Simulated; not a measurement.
# Zr4As4, r2SCAN: a self-consistent calculation at fixed positions

Program: an electronic-structure code (development build), plane waves with its own PAW datasets. The cell is a known structure type with other elements put in, at an estimated volume, with no exact symmetry. It was generated, and needn't be a real material.

## Input

Lengths are in Å, energies in eV and positions fractional. Keys for the starting density, mixing and convergence are left out.

```yaml
crystal:
  lattice:
    - [1.92261819, 3.48565192, 0.01988819]
    - [-1.92700417, 3.48818401, -0.03068461]
    - [0.1710624, -0.02108215, 13.30063101]
  atoms:
    - { symbol: Zr, position: [0.33762, 0.335314, 0.116619] }
    - { symbol: Zr, position: [0.658265, 0.665252, 0.614932] }
    - { symbol: Zr, position: [0.350348, 0.309747, 0.386346] }
    - { symbol: Zr, position: [0.659018, 0.66456, 0.882482] }
    - { symbol: As, position: [0.992402, 0.006233, 0.999255] }
    - { symbol: As, position: [0.987447, 0.002909, 0.494977] }
    - { symbol: As, position: [0.667748, 0.672172, 0.247724] }
    - { symbol: As, position: [0.335784, 0.342718, 0.752514] }
kpoints:
  mp_grid: { grid: [5, 5, 2], shift: [0.5, 0.0, 0.0] }
magnetization:
  spin_polarized: false
scf:
  occupations: { method: cold, width: 0.0433 }
  lower_state_search: "off"
hamiltonian:
  pseudopotentials: { kind: paw }
  xc: r2scan
basis:
  ecutwfc: 500
```

## Result

- Free energy: -36248.5009 eV per cell, -4531.0626 eV per atom (its zero depends on the PAW datasets)
- Energy extrapolated to zero smearing: -36248.5010 eV per cell
- Valence electrons: 108
- k-points at the start of the run: 26
- Spin: not polarised

Electrons near each atom are the smooth valence density's integral over a sphere (radii in Å: Zr 1.40, As 1.40). The spheres may overlap, only waves up to 11 Å⁻¹ are summed, and the values aren't ionic charges.

| Atom | Electrons |
|---|---|
| Zr 1 | 9.88 |
| Zr 2 | 9.84 |
| Zr 3 | 9.92 |
| Zr 4 | 9.88 |
| As 5 | 14.41 |
| As 6 | 14.45 |
| As 7 | 14.19 |
| As 8 | 14.20 |

Long-wave Fourier components of the smooth valence density, as its integral over the cell times exp(-iG·r), in electrons:

| h k l | d, Å | Re | Im |
|---|---|---|---|
| 0 0 1 | 13.297 | 0.18 | -0.28 |
| 0 0 2 | 6.649 | 4.64 | 1.02 |
| 0 0 3 | 4.432 | -1.79 | -1.19 |
| 1 1 0 | 3.487 | -1.54 | 0.99 |
| 1 1 -1 | 3.375 | 3.70 | -1.63 |
| 0 1 0 | 3.371 | -1.88 | -0.57 |
| 1 1 1 | 3.370 | -3.12 | 0.91 |
| 1 0 0 | 3.368 | -3.82 | 1.62 |
| 0 0 4 | 3.324 | 17.8 | 1.57 |
| 0 1 -1 | 3.287 | -4.13 | 1.93 |
| 1 0 1 | 3.281 | 4.47 | -0.94 |
| 0 1 1 | 3.249 | 2.56 | -1.66 |
| 1 0 -1 | 3.248 | -3.93 | -0.12 |
| 1 1 -2 | 3.092 | 29.5 | -0.09 |

This state isn't known to be the ground state.
